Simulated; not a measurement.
# SNb2Sb, a composed functional: a self-consistent calculation at fixed positions

Program: an electronic-structure code (development build), plane waves with its own PAW datasets. The cell is a known structure type with other elements put in, then strained and with its atoms displaced. It was generated, and needn't be a real material.

## Input

Lengths are in Å, energies in eV and positions fractional. Keys for the starting density, mixing and convergence are left out.

```yaml
crystal:
  lattice:
    - [0.000187, 3.313324, 3.313866]
    - [3.314614, -0.00033, 3.314383]
    - [3.313705, 3.312932, 0.000579]
  atoms:
    - { symbol: S, position: [0.743417, 0.745997, 0.781162] }
    - { symbol: Nb, position: [0.545314, 0.495332, 0.493769] }
    - { symbol: Sb, position: [0.022283, 0.004262, 0.004958] }
    - { symbol: Nb, position: [0.248302, 0.220574, 0.287544] }
kpoints:
  mp_grid: { grid: [5, 5, 5], shift: [0.0, 0.0, 0.0] }
magnetization:
  spin_polarized: false
scf:
  occupations: { method: fermi_dirac }
  lower_state_search: "off"
hamiltonian:
  pseudopotentials: { kind: paw }
  xc:
    exchange: { pbe: { weight: 1.0, kappa: 1.098, mu: 0.182 } }
    correlation: pbe
basis:
  ecutwfc: 420
```

## Result

- Free energy: -16410.2573 eV per cell, -4102.5643 eV per atom (its zero depends on the PAW datasets)
- Energy extrapolated to zero smearing: -16410.2165 eV per cell
- Valence electrons: 47
- k-points at the start of the run: 63
- Spin: not polarised

Electrons near each atom are the smooth valence density's integral over a sphere (radii in Å: S 1.32, Nb 1.40, Sb 1.40). The spheres may overlap, only waves up to 11 Å⁻¹ are summed, and the values aren't ionic charges.

| Atom | Electrons |
|---|---|
| S 1 | 5.27 |
| Nb 2 | 11.34 |
| Sb 3 | 13.26 |
| Nb 4 | 11.52 |

Long-wave Fourier components of the smooth valence density, as its integral over the cell times exp(-iG·r), in electrons:

| h k l | d, Å | Re | Im |
|---|---|---|---|
| 0 1 0 | 3.827 | 3.51 | -5.39 |
| 1 1 1 | 3.826 | 1.88 | 4.80 |
| 1 0 0 | 3.826 | 2.26 | -4.06 |
| 0 0 1 | 3.826 | 0.67 | -5.52 |
| 0 1 1 | 3.314 | 6.56 | 0.87 |
| 1 1 0 | 3.314 | 6.31 | -5.22 |
| 1 0 1 | 3.313 | 6.40 | -1.31 |
| 1 2 1 | 2.344 | 17.9 | -1.91 |
| 1 -1 0 | 2.343 | 17.8 | -3.11 |
| 2 1 1 | 2.343 | 17.2 | -4.93 |
| 0 1 -1 | 2.343 | 17.8 | 2.29 |
| 1 0 -1 | 2.343 | 17.7 | -0.79 |
| 1 1 2 | 2.343 | 17.7 | -4.24 |
| 0 2 1 | 1.999 | 1.60 | 1.97 |

This state isn't known to be the ground state.
